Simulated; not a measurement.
# SnLiMgPdBa2Au2Sb2, a composed functional: a self-consistent calculation at fixed positions

Program: an electronic-structure code (development build), plane waves with its own PAW datasets. The cell is a stack of two films. It was generated, and needn't be a real material.

## Input

Lengths are in Å, energies in eV and positions fractional. Keys for the starting density, mixing and convergence are left out.

```yaml
crystal:
  lattice:
    - [4.765254, -0.021976, -0.099244]
    - [2.401658, -3.994653, -0.009896]
    - [-0.301918, -0.139549, 14.017734]
  atoms:
    - { symbol: Sn, position: [0.428852, 0.099248, 0.040405] }
    - { symbol: Li, position: [0.37258, 0.103177, 0.227302] }
    - { symbol: Mg, position: [0.121641, 0.759374, 0.164356] }
    - { symbol: Pd, position: [0.679518, 0.434421, 0.085459] }
    - { symbol: Ba, position: [0.86732, 0.28833, 0.333572] }
    - { symbol: Ba, position: [0.917936, 0.257654, 0.691302] }
    - { symbol: Au, position: [0.174279, 0.657079, 0.516606] }
    - { symbol: Au, position: [0.550493, 0.950664, 0.884581] }
    - { symbol: Sb, position: [0.243731, 0.607687, 0.90395] }
    - { symbol: Sb, position: [0.518804, 0.01875, 0.528706] }
kpoints:
  mp_grid: { grid: [5, 5, 2], shift: [0.0, 0.0, 0.5] }
magnetization:
  spin_polarized: false
scf:
  occupations: { method: methfessel_paxton, width: 0.0968 }
  lower_state_search: "off"
hamiltonian:
  pseudopotentials: { kind: paw }
  xc: { exchange: rpbe, correlation: lyp }
basis:
  ecutwfc: 420
```

## Result

- Free energy: -66325.5075 eV per cell, -6632.5507 eV per atom (its zero depends on the PAW datasets)
- Energy extrapolated to zero smearing: -66325.5078 eV per cell
- Valence electrons: 133
- k-points at the start of the run: 25
- Spin: not polarised

Electrons near each atom are the smooth valence density's integral over a sphere (radii in Å: Sn 1.40, Li 1.40, Mg 1.40, Pd 1.40, Ba 1.40, Au 1.40, Sb 1.40). The spheres may overlap, only waves up to 11 Å⁻¹ are summed, and the values aren't ionic charges.

| Atom | Electrons |
|---|---|
| Sn 1 | 12.69 |
| Li 2 | 2.83 |
| Mg 3 | 9.03 |
| Pd 4 | 17.40 |
| Ba 5 | 7.41 |
| Ba 6 | 7.36 |
| Au 7 | 17.96 |
| Au 8 | 18.18 |
| Sb 9 | 13.22 |
| Sb 10 | 13.29 |

Long-wave Fourier components of the smooth valence density, as its integral over the cell times exp(-iG·r), in electrons:

| h k l | d, Å | Re | Im |
|---|---|---|---|
| 0 0 1 | 14.006 | 18.7 | 2.04 |
| 0 0 2 | 7.003 | 38.4 | -6.57 |
| 0 0 3 | 4.669 | -27.2 | 11.5 |
| 1 1 0 | 4.105 | -1.80 | 12.7 |
| 1 0 0 | 4.069 | -20.4 | -10.2 |
| 0 1 0 | 3.983 | 4.13 | 6.86 |
| 1 1 -1 | 3.968 | 4.13 | 5.91 |
| 1 0 -1 | 3.958 | -24.4 | 13.7 |
| 1 1 1 | 3.912 | -7.95 | -20.5 |
| 1 0 1 | 3.860 | -15.6 | -0.32 |
| 0 1 1 | 3.852 | -7.42 | 4.53 |
| 0 1 -1 | 3.811 | 4.29 | -12.5 |
| 1 0 -2 | 3.592 | -25.9 | -5.60 |
| 1 1 -2 | 3.583 | -2.85 | 29.9 |

This state isn't known to be the ground state.
